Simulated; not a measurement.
# F7V2, PBE: a self-consistent calculation at fixed positions

Program: an electronic-structure code (development build), plane waves with its own PAW datasets. The cell is a crystal's, with a point defect. It was generated, and needn't be a real material.

## Input

Lengths are in Å, energies in eV and positions fractional. Keys for the starting density, mixing and convergence are left out.

```yaml
crystal:
  lattice:
    - [2.666759, -0.001832, -4.565193]
    - [0.007152, 5.132151, 0.006225]
    - [2.683427, 0.009276, 4.574383]
  atoms:
    - { symbol: F, position: [0.652351, 0.418566, 0.369168] }
    - { symbol: F, position: [0.841278, 0.919764, 0.638209] }
    - { symbol: F, position: [0.324903, 0.585549, 0.632804] }
    - { symbol: F, position: [0.153215, 0.091625, 0.362102] }
    - { symbol: V, position: [0.000858, 0.997919, 0.000532] }
    - { symbol: V, position: [0.497197, 0.469391, 0.006995] }
    - { symbol: F, position: [0.165576, 0.301127, 0.929825] }
    - { symbol: F, position: [0.341115, 0.784379, 0.081094] }
    - { symbol: F, position: [0.847647, 0.702134, 0.06794] }
kpoints:
  mp_grid: { grid: [4, 4, 4], shift: [0.5, 0.0, 0.5] }
magnetization:
  spin_polarized: false
scf:
  occupations: { method: fermi_dirac }
  lower_state_search: "off"
hamiltonian:
  pseudopotentials: { kind: paw }
  xc: pbe
basis:
  ecutwfc: 420
```

## Result

- Free energy: -11486.0012 eV per cell, -1276.2224 eV per atom (its zero depends on the PAW datasets)
- Energy extrapolated to zero smearing: -11485.8813 eV per cell
- Valence electrons: 75
- k-points at the start of the run: 32
- Spin: not polarised

Electrons near each atom are the smooth valence density's integral over a sphere (radii in Å: F 0.96, V 1.40). The spheres may overlap, only waves up to 11 Å⁻¹ are summed, and the values aren't ionic charges.

| Atom | Electrons |
|---|---|
| F 1 | 6.71 |
| F 2 | 6.70 |
| F 3 | 6.66 |
| F 4 | 6.69 |
| V 5 | 13.80 |
| V 6 | 13.55 |
| F 7 | 6.78 |
| F 8 | 6.71 |
| F 9 | 6.73 |

Long-wave Fourier components of the smooth valence density, as its integral over the cell times exp(-iG·r), in electrons:

| h k l | d, Å | Re | Im |
|---|---|---|---|
| 0 1 0 | 5.132 | -2.52 | 4.36 |
| 0 0 1 | 4.624 | 20.4 | -3.44 |
| 1 0 0 | 4.610 | 3.98 | -6.26 |
| 1 0 -1 | 4.570 | 1.26 | -7.23 |
| 0 1 1 | 3.442 | -3.16 | 3.49 |
| 1 1 0 | 3.432 | 21.1 | -1.05 |
| 0 1 -1 | 3.429 | -0.08 | 3.83 |
| 1 -1 0 | 3.428 | 30.2 | 0.74 |
| 1 -1 -1 | 3.417 | 27.6 | -2.00 |
| 1 1 -1 | 3.409 | 17.2 | 1.01 |
| 1 0 1 | 2.675 | 3.95 | -2.09 |
| 1 0 -2 | 2.651 | -0.88 | -4.65 |
| 2 0 -1 | 2.643 | 22.4 | 6.08 |
| 0 2 0 | 2.566 | 11.0 | 4.73 |

This state isn't known to be the ground state.
